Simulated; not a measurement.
# Ba4Cd2S4, a composed functional: a self-consistent calculation at fixed positions

Program: an electronic-structure code (development build), plane waves with its own PAW datasets. The cell is a known structure type with other elements put in, then strained and with its atoms displaced. It was generated, and needn't be a real material.

## Input

Lengths are in Å, energies in eV and positions fractional. Keys for the starting density, mixing and convergence are left out.

```yaml
crystal:
  lattice:
    - [4.445644, 0.063898, -0.096923]
    - [2.101733, -8.985323, -0.230687]
    - [0.169959, -0.16862, -8.410073]
  atoms:
    - { symbol: Ba, position: [0.308326, 0.387864, 0.417518] }
    - { symbol: Ba, position: [0.724377, 0.586736, 0.871163] }
    - { symbol: Ba, position: [0.438418, 0.110159, 0.732771] }
    - { symbol: Ba, position: [0.602287, 0.930734, 0.225383] }
    - { symbol: Cd, position: [0.097166, 0.797403, 0.593425] }
    - { symbol: Cd, position: [0.975891, 0.170583, 0.080874] }
    - { symbol: S, position: [0.122892, 0.87694, 0.923935] }
    - { symbol: S, position: [0.894952, 0.137615, 0.442692] }
    - { symbol: S, position: [0.419956, 0.343484, 0.014485] }
    - { symbol: S, position: [0.635785, 0.649533, 0.487175] }
kpoints:
  mp_grid: { grid: [4, 2, 2], shift: [0.5, 0.0, 0.5] }
magnetization:
  spin_polarized: false
scf:
  occupations: { method: methfessel_paxton, width: 0.1086 }
  lower_state_search: "off"
hamiltonian:
  pseudopotentials: { kind: paw }
  xc: { exchange: pbe, correlation: lda }
basis:
  ecutwfc: 420
```

## Result

- Free energy: -44360.4803 eV per cell, -4436.0480 eV per atom (its zero depends on the PAW datasets)
- Energy extrapolated to zero smearing: -44360.4791 eV per cell
- Valence electrons: 104
- k-points at the start of the run: 8
- Spin: not polarised

Electrons near each atom are the smooth valence density's integral over a sphere (radii in Å: Ba 1.40, Cd 1.40, S 1.32). The spheres may overlap, only waves up to 11 Å⁻¹ are summed, and the values aren't ionic charges.

| Atom | Electrons |
|---|---|
| Ba 1 | 7.37 |
| Ba 2 | 7.35 |
| Ba 3 | 7.38 |
| Ba 4 | 7.37 |
| Cd 5 | 18.76 |
| Cd 6 | 18.82 |
| S 7 | 5.28 |
| S 8 | 5.34 |
| S 9 | 5.32 |
| S 10 | 5.32 |

Long-wave Fourier components of the smooth valence density, as its integral over the cell times exp(-iG·r), in electrons:

| h k l | d, Å | Re | Im |
|---|---|---|---|
| 0 1 0 | 9.009 | 16.5 | -1.96 |
| 0 0 1 | 8.399 | -0.62 | 2.89 |
| 0 1 1 | 6.273 | -13.4 | -25.0 |
| 0 1 -1 | 6.021 | 22.1 | -19.0 |
| 0 2 0 | 4.505 | -17.7 | -5.37 |
| 1 0 0 | 4.342 | 16.8 | -4.51 |
| 1 1 0 | 4.284 | 15.9 | -0.80 |
| 0 0 2 | 4.199 | 20.6 | -15.1 |
| 0 2 1 | 4.039 | 5.55 | -14.4 |
| 1 0 1 | 3.908 | 9.62 | 8.02 |
| 0 2 -1 | 3.903 | 5.03 | -7.08 |
| 1 1 1 | 3.897 | -7.37 | -15.6 |
| 0 1 2 | 3.868 | -4.15 | -19.5 |
| 1 0 -1 | 3.808 | -4.62 | 7.97 |

This state isn't known to be the ground state.
